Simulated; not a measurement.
# Zr2Br, LDA: a self-consistent calculation at fixed positions

Program: an electronic-structure code (development build), plane waves with its own PAW datasets. The cell is a known structure type with other elements put in, at an estimated volume. It was generated, and needn't be a real material.

## Input

Lengths are in Å, energies in eV and positions fractional. Keys for the starting density, mixing and convergence are left out.

```yaml
crystal:
  lattice:
    - [0.0, 3.468914, 0.0]
    - [3.468914, 0.0, 0.0]
    - [1.734457, 1.734457, -6.413228]
  atoms:
    - { symbol: Zr, position: [0.33, 0.33, 0.34] }
    - { symbol: Zr, position: [0.67, 0.67, 0.66] }
    - { symbol: Br, position: [0.0, 0.0, 0.0] }
kpoints:
  mp_grid: { grid: [5, 5, 3], shift: [0.5, 0.5, 0.0] }
magnetization:
  spin_polarized: false
scf:
  occupations: { method: fermi_dirac }
  lower_state_search: "off"
hamiltonian:
  pseudopotentials: { kind: paw }
  xc: lda
basis:
  ecutwfc: 420
```

## Result

- Free energy: -10848.9981 eV per cell, -3616.3327 eV per atom (its zero depends on the PAW datasets)
- Energy extrapolated to zero smearing: -10848.9334 eV per cell
- Valence electrons: 31
- k-points at the start of the run: 24
- Spin: not polarised

Electrons near each atom are the smooth valence density's integral over a sphere (radii in Å: Zr 1.40, Br 1.40). The spheres may overlap, only waves up to 11 Å⁻¹ are summed, and the values aren't ionic charges.

| Atom | Electrons |
|---|---|
| Zr 1 | 9.89 |
| Zr 2 | 9.89 |
| Br 3 | 6.05 |

Long-wave Fourier components of the smooth valence density, as its integral over the cell times exp(-iG·r), in electrons:

| h k l | d, Å | Re | Im |
|---|---|---|---|
| 0 0 1 | 6.413 | -5.22 | 0.00 |
| 0 1 0 | 3.349 | -2.87 | 0.00 |
| 0 1 1 | 3.349 | -2.87 | 0.00 |
| 1 0 0 | 3.349 | -2.87 | 0.00 |
| 1 0 1 | 3.349 | -2.87 | 0.00 |
| 0 0 2 | 3.207 | -1.88 | 0.00 |
| 0 1 2 | 2.694 | 12.5 | 0.00 |
| 0 1 -1 | 2.694 | 12.5 | 0.00 |
| 1 0 2 | 2.694 | 12.5 | 0.00 |
| 1 0 -1 | 2.694 | 12.5 | 0.00 |
| 1 1 1 | 2.453 | 10.8 | 0.00 |
| 1 -1 0 | 2.453 | 10.8 | 0.00 |
| 1 1 0 | 2.291 | -2.87 | 0.00 |
| 1 1 2 | 2.291 | -2.87 | 0.00 |

This state isn't known to be the ground state.
